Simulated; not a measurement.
# Tl2Au6Rb4, r2SCAN: a self-consistent calculation at fixed positions

Program: an electronic-structure code (development build), plane waves with its own PAW datasets. The cell is a slab in vacuum. It was generated, and needn't be a real material.

## Input

Lengths are in Å, energies in eV and positions fractional. Keys for the starting density, mixing and convergence are left out.

```yaml
crystal:
  lattice:
    - [10.526983, 0.0, 0.0]
    - [0.024781, -6.627681, 0.0]
    - [0.0, 0.0, 21.08613442]
  atoms:
    - { symbol: Tl, position: [0.331652, 0.482526, 0.5968915] }
    - { symbol: Tl, position: [0.355149, 0.503975, 0.44973297] }
    - { symbol: Au, position: [0.749349, 0.203838, 0.42072626] }
    - { symbol: Au, position: [0.751898, 0.786161, 0.42088976] }
    - { symbol: Au, position: [0.194043, 0.787094, 0.40767307] }
    - { symbol: Au, position: [0.195227, 0.203667, 0.4031085] }
    - { symbol: Au, position: [0.966709, 0.99795, 0.41231967] }
    - { symbol: Au, position: [0.852312, 0.006367, 0.52493827] }
    - { symbol: Rb, position: [0.180163, 0.998118, 0.55624075] }
    - { symbol: Rb, position: [0.495542, 0.994659, 0.49944263] }
    - { symbol: Rb, position: [0.998099, 0.488342, 0.50205361] }
    - { symbol: Rb, position: [0.683178, 0.505658, 0.55538447] }
kpoints:
  mp_grid: { grid: [2, 3, 1], shift: [0.0, 0.0, 0.0] }
magnetization:
  spin_polarized: false
scf:
  occupations: { method: fermi_dirac }
  lower_state_search: "off"
hamiltonian:
  pseudopotentials: { kind: paw }
  xc: r2scan
efield:
  axis: 3
  dipole_correction: true
  amplitude: -0.06
basis:
  ecutwfc: 500
```

## Result

- Free energy: -115007.1419 eV per cell, -9583.9285 eV per atom (its zero depends on the PAW datasets)
- Energy extrapolated to zero smearing: -115007.0360 eV per cell
- Valence electrons: 176
- k-points at the start of the run: 4
- Spin: not polarised

Electrons near each atom are the smooth valence density's integral over a sphere (radii in Å: Tl 1.40, Au 1.40, Rb 1.40). The spheres may overlap, only waves up to 11 Å⁻¹ are summed, and the values aren't ionic charges.

| Atom | Electrons |
|---|---|
| Tl 1 | 11.23 |
| Tl 2 | 11.31 |
| Au 3 | 17.79 |
| Au 4 | 17.78 |
| Au 5 | 17.82 |
| Au 6 | 17.79 |
| Au 7 | 17.88 |
| Au 8 | 17.85 |
| Rb 9 | 7.47 |
| Rb 10 | 7.46 |
| Rb 11 | 7.46 |
| Rb 12 | 7.46 |

Long-wave Fourier components of the smooth valence density, as its integral over the cell times exp(-iG·r), in electrons:

| h k l | d, Å | Re | Im |
|---|---|---|---|
| 0 0 1 | 21.086 | -156 | -36.6 |
| 0 0 2 | 10.543 | 102 | 60.1 |
| 1 0 0 | 10.527 | 28.0 | 0.23 |
| 1 0 1 | 9.418 | -23.3 | -18.8 |
| 1 0 -1 | 9.418 | -25.4 | 12.0 |
| 1 0 2 | 7.449 | 12.9 | 34.9 |
| 1 0 -2 | 7.449 | 16.5 | -13.0 |
| 0 0 3 | 7.029 | -35.8 | -62.8 |
| 0 1 0 | 6.628 | 29.6 | -0.86 |
| 0 1 1 | 6.323 | -25.8 | -17.6 |
| 0 1 -1 | 6.323 | -27.4 | 18.5 |
| 1 0 3 | 5.846 | -0.65 | -40.2 |
| 1 0 -3 | 5.846 | -4.77 | 3.92 |
| 1 1 0 | 5.618 | 32.2 | 21.9 |

This state isn't known to be the ground state.
